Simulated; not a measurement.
# GaCo2Hf, PBE with spin-orbit coupling: a self-consistent calculation at fixed positions

Program: an electronic-structure code (development build), plane waves with its own PAW datasets. The cell is a known structure type with other elements put in, at an estimated volume. It was generated, and needn't be a real material.

## Input

Lengths are in Å, energies in eV and positions fractional. Keys for the starting density, mixing and convergence are left out.

```yaml
crystal:
  lattice:
    - [0.0, 3.007018, 3.007018]
    - [3.007018, 0.0, 3.007018]
    - [3.007018, 3.007018, 0.0]
  atoms:
    - { symbol: Ga, position: [0.0, 0.0, 0.0] }
    - { symbol: Co, position: [0.25, 0.25, 0.25], spin: 3, spin_axis: [0.0, 0.70711, 0.70711] }
    - { symbol: Co, position: [0.75, 0.75, 0.75], spin: 3, spin_axis: [0.0, 0.70711, 0.70711] }
    - { symbol: Hf, position: [0.5, 0.5, 0.5] }
kpoints:
  mp_grid: { grid: [5, 5, 5], shift: [0.0, 0.0, 0.0] }
magnetization:
  noncollinear: true
  spin_orbit: true
scf:
  occupations: { method: fermi_dirac, width: 0.0272 }
hamiltonian:
  pseudopotentials: { kind: paw_fr }
  xc: pbe
basis:
  ecutwfc: 420
```

## Result

- Free energy: -29777.7448 eV per cell, -7444.4362 eV per atom (its zero depends on the PAW datasets)
- Energy extrapolated to zero smearing: -29777.7418 eV per cell
- Valence electrons: 73
- k-points at the start of the run: 27
- Spin: spinor wavefunctions
- Total spin moment of the cell: about (0.0, 0.7, 0.7) μB

Electrons near each atom are the smooth valence density's integral over a sphere (radii in Å: Ga 1.40, Co 1.39, Hf 1.40). The spheres may overlap, only waves up to 11 Å⁻¹ are summed, and the values aren't ionic charges. The spin moments are the program's own, under a smooth weight round each atom that overlaps its neighbours', so an atom can show some of a neighbour's spin and they needn't add up to the total.

| Atom | Electrons | Spin moment (x, y, z), μB |
|---|---|---|
| Ga 1 | 12.49 | 0.00, -0.01, -0.01 |
| Co 2 | 16.99 | 0.00, 0.41, 0.41 |
| Co 3 | 16.99 | 0.00, 0.41, 0.41 |
| Hf 4 | 24.36 | 0.00, -0.05, -0.05 |

Long-wave Fourier components of the smooth valence density, as its integral over the cell times exp(-iG·r), in electrons:

| h k l | d, Å | Re | Im |
|---|---|---|---|
| 0 0 1 | 3.472 | -9.20 | 0.00 |
| 0 1 0 | 3.472 | -9.20 | 0.00 |
| 1 0 0 | 3.472 | -9.20 | 0.00 |
| 1 1 1 | 3.472 | -9.20 | 0.00 |
| 0 1 1 | 3.007 | 1.24 | 0.00 |
| 1 0 1 | 3.007 | 1.24 | 0.00 |
| 1 1 0 | 3.007 | 1.24 | 0.00 |
| 0 1 -1 | 2.126 | 40.3 | 0.00 |
| 1 0 -1 | 2.126 | 40.3 | 0.00 |
| 1 1 2 | 2.126 | 40.3 | 0.00 |
| 1 2 1 | 2.126 | 40.3 | 0.00 |
| 1 -1 0 | 2.126 | 40.3 | 0.00 |
| 2 1 1 | 2.126 | 40.3 | 0.00 |
| 0 1 2 | 1.813 | -4.31 | 0.00 |

This state isn't known to be the ground state.
